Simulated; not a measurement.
# K4P4Na2CIn, a composed functional: a self-consistent calculation at fixed positions

Program: an electronic-structure code (development build), plane waves with its own PAW datasets. The cell is a crystal's, with a point defect. It was generated, and needn't be a real material.

## Input

Lengths are in Å, energies in eV and positions fractional. Keys for the starting density, mixing and convergence are left out.

```yaml
crystal:
  lattice:
    - [0.039528, -0.009814, 6.409665]
    - [6.394365, 0.002767, 0.039657]
    - [3.180518, 7.250983, -3.196033]
  atoms:
    - { symbol: K, position: [0.831185, 0.435044, 0.63381] }
    - { symbol: K, position: [0.18252, 0.565441, 0.381891] }
    - { symbol: K, position: [0.667008, 0.097136, 0.344277] }
    - { symbol: K, position: [0.341255, 0.970807, 0.642016] }
    - { symbol: P, position: [0.628831, 0.606555, 0.197837] }
    - { symbol: P, position: [0.41296, 0.369107, 0.77699] }
    - { symbol: P, position: [0.887445, 0.81437, 0.777829] }
    - { symbol: P, position: [0.082558, 0.192878, 0.200755] }
    - { symbol: Na, position: [0.247861, 0.977636, 0.040457] }
    - { symbol: Na, position: [0.756625, 0.040898, 0.971296] }
    - { symbol: C, position: [0.762872, 0.519751, 0.018491] }
    - { symbol: In, position: [0.265203, 0.478616, 0.021674] }
kpoints:
  mp_grid: { grid: [3, 3, 3], shift: [0.0, 0.5, 0.5] }
magnetization:
  spin_polarized: false
scf:
  occupations: { method: methfessel_paxton, width: 0.0572 }
  lower_state_search: "off"
hamiltonian:
  pseudopotentials: { kind: paw }
  xc: { exchange: slater, correlation: pbe }
basis:
  ecutwfc: 420
```

## Result

- Free energy: -17292.0907 eV per cell, -1441.0076 eV per atom (its zero depends on the PAW datasets)
- Energy extrapolated to zero smearing: -17292.0905 eV per cell
- Valence electrons: 91
- k-points at the start of the run: 14
- Spin: not polarised

Electrons near each atom are the smooth valence density's integral over a sphere (radii in Å: K 1.40, P 1.39, Na 1.40, C 1.06, In 1.40). The spheres may overlap, only waves up to 11 Å⁻¹ are summed, and the values aren't ionic charges.

| Atom | Electrons |
|---|---|
| K 1 | 7.87 |
| K 2 | 7.88 |
| K 3 | 7.88 |
| K 4 | 7.85 |
| P 5 | 4.31 |
| P 6 | 4.17 |
| P 7 | 4.14 |
| P 8 | 4.29 |
| Na 9 | 8.39 |
| Na 10 | 8.46 |
| C 11 | 3.03 |
| In 12 | 11.51 |

Long-wave Fourier components of the smooth valence density, as its integral over the cell times exp(-iG·r), in electrons:

| h k l | d, Å | Re | Im |
|---|---|---|---|
| 0 0 1 | 7.245 | 15.2 | -1.98 |
| 1 0 -1 | 5.868 | 3.11 | -5.51 |
| 1 0 0 | 5.855 | -1.06 | -6.20 |
| 0 1 1 | 5.852 | 0.33 | 1.01 |
| 0 1 0 | 5.848 | -1.55 | -5.43 |
| 1 1 0 | 4.555 | -0.86 | 7.07 |
| 1 -1 -1 | 4.499 | 2.33 | 6.51 |
| 1 0 -2 | 3.863 | 8.04 | -8.28 |
| 1 1 -1 | 3.859 | -1.62 | 7.64 |
| 0 1 2 | 3.856 | 0.26 | 1.50 |
| 1 1 1 | 3.853 | 9.28 | 2.62 |
| 0 1 -1 | 3.852 | 4.53 | -2.24 |
| 1 0 1 | 3.852 | -3.40 | -5.21 |
| 1 -1 -2 | 3.827 | 11.4 | 10.1 |

This state isn't known to be the ground state.
